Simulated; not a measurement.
# RbLiS2, PBE: a self-consistent calculation at fixed positions

Program: an electronic-structure code (development build), plane waves with its own PAW datasets. The cell is a known structure type with other elements put in, then strained and with its atoms displaced. It was generated, and needn't be a real material.

## Input

Lengths are in Å, energies in eV and positions fractional. Keys for the starting density, mixing and convergence are left out.

```yaml
crystal:
  lattice:
    - [3.796361, 0.035257, -0.019648]
    - [-1.867647, 3.316586, 0.015765]
    - [-1.924565, 1.106546, 6.975225]
  atoms:
    - { symbol: Rb, position: [0.992188, 0.058235, 0.964695] }
    - { symbol: Li, position: [0.50606, 0.605288, 0.461601] }
    - { symbol: S, position: [0.207111, 0.860442, 0.671701] }
    - { symbol: S, position: [0.847708, 0.263338, 0.287112] }
kpoints:
  mp_grid: { grid: [6, 6, 3], shift: [0.5, 0.0, 0.0] }
magnetization:
  spin_polarized: false
scf:
  occupations: { method: fermi_dirac }
  lower_state_search: "off"
hamiltonian:
  pseudopotentials: { kind: paw }
  xc: pbe
basis:
  ecutwfc: 420
```

## Result

- Free energy: -5277.3100 eV per cell, -1319.3275 eV per atom (its zero depends on the PAW datasets)
- Energy extrapolated to zero smearing: -5277.2061 eV per cell
- Valence electrons: 24
- k-points at the start of the run: 54
- Spin: not polarised

Electrons near each atom are the smooth valence density's integral over a sphere (radii in Å: Rb 1.40, Li 1.40, S 1.32). The spheres may overlap, only waves up to 11 Å⁻¹ are summed, and the values aren't ionic charges.

| Atom | Electrons |
|---|---|
| Rb 1 | 7.55 |
| Li 2 | 2.87 |
| S 3 | 5.10 |
| S 4 | 5.11 |

Long-wave Fourier components of the smooth valence density, as its integral over the cell times exp(-iG·r), in electrons:

| h k l | d, Å | Re | Im |
|---|---|---|---|
| 0 0 1 | 6.963 | 1.08 | 0.54 |
| 0 0 2 | 3.482 | 1.34 | 1.76 |
| 0 1 0 | 3.290 | 4.53 | -1.15 |
| 1 0 0 | 3.280 | 5.26 | -0.15 |
| 1 -1 -1 | 3.239 | 0.48 | -0.06 |
| 0 1 1 | 3.179 | 0.70 | 0.02 |
| 1 0 -1 | 3.175 | 0.87 | 0.38 |
| 1 -1 0 | 3.113 | 1.48 | 2.00 |
| 0 1 -1 | 2.805 | 7.43 | -5.31 |
| 1 0 1 | 2.796 | 8.57 | 1.23 |
| 1 -1 -2 | 2.787 | 10.0 | -0.03 |
| 1 0 -2 | 2.611 | 2.58 | -0.87 |
| 0 1 2 | 2.611 | 3.21 | 0.37 |
| 1 -1 1 | 2.563 | 4.78 | 1.79 |

This state isn't known to be the ground state.
